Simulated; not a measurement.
# Fe2O4, r2SCAN: a self-consistent calculation at fixed positions

Program: an electronic-structure code (development build), plane waves with its own PAW datasets. The cell is a known structure type with other elements put in, at an estimated volume. It was generated, and needn't be a real material.

## Input

Lengths are in Å, energies in eV and positions fractional. Keys for the starting density, mixing and convergence are left out.

```yaml
crystal:
  lattice:
    - [4.47348429, 0.0, 0.0]
    - [0.0, 4.47348429, 0.0]
    - [0.0, 0.0, 2.9406524]
  atoms:
    - { symbol: Fe, position: [0.0, 0.0, 0.0], spin: 4.0 }
    - { symbol: Fe, position: [0.5, 0.5, 0.5], spin: 4.0 }
    - { symbol: O, position: [0.304, 0.304, 0.0] }
    - { symbol: O, position: [0.696, 0.696, 0.0] }
    - { symbol: O, position: [0.804, 0.196, 0.5] }
    - { symbol: O, position: [0.196, 0.804, 0.5] }
kpoints:
  mp_grid: { grid: [4, 4, 6], shift: [0.0, 0.0, 0.5] }
magnetization:
  spin_polarized: true
scf:
  occupations: { method: fermi_dirac }
hamiltonian:
  pseudopotentials: { kind: paw }
  xc: r2scan
basis:
  ecutwfc: 500
```

## Result

- Free energy: -11243.7047 eV per cell, -1873.9508 eV per atom (its zero depends on the PAW datasets)
- Energy extrapolated to zero smearing: -11243.6676 eV per cell
- Valence electrons: 56
- k-points at the start of the run: 18
- Spin: collinear
- Total spin moment of the cell: about 7.8 μB

Electrons near each atom are the smooth valence density's integral over a sphere (radii in Å: Fe 1.40, O 0.95). The spheres may overlap, only waves up to 11 Å⁻¹ are summed, and the values aren't ionic charges. The spin moments are the program's own, from other spheres that don't overlap.

| Atom | Electrons | Spin moment, μB |
|---|---|---|
| Fe 1 | 16.48 | 3.22 |
| Fe 2 | 16.48 | 3.22 |
| O 3 | 5.70 | 0.17 |
| O 4 | 5.70 | 0.17 |
| O 5 | 5.70 | 0.17 |
| O 6 | 5.70 | 0.17 |

Long-wave Fourier components of the smooth valence density, as its integral over the cell times exp(-iG·r), in electrons:

| h k l | d, Å | Re | Im |
|---|---|---|---|
| 1 1 0 | 3.163 | 24.8 | 0.00 |
| 1 -1 0 | 3.163 | 24.8 | 0.00 |
| 0 1 1 | 2.457 | 14.6 | 0.00 |
| 0 1 -1 | 2.457 | 14.6 | 0.00 |
| 1 0 1 | 2.457 | 14.6 | 0.00 |
| 1 0 -1 | 2.457 | 14.6 | 0.00 |
| 0 2 0 | 2.237 | 7.64 | 0.00 |
| 2 0 0 | 2.237 | 7.64 | 0.00 |
| 1 1 1 | 2.154 | -11.8 | 0.00 |
| 1 1 -1 | 2.154 | -11.8 | 0.00 |
| 1 -1 1 | 2.154 | 11.8 | 0.00 |
| 1 -1 -1 | 2.154 | 11.8 | 0.00 |
| 1 2 0 | 2.001 | 7.16 | 0.00 |
| 1 -2 0 | 2.001 | -7.16 | 0.00 |

This state isn't known to be the ground state.
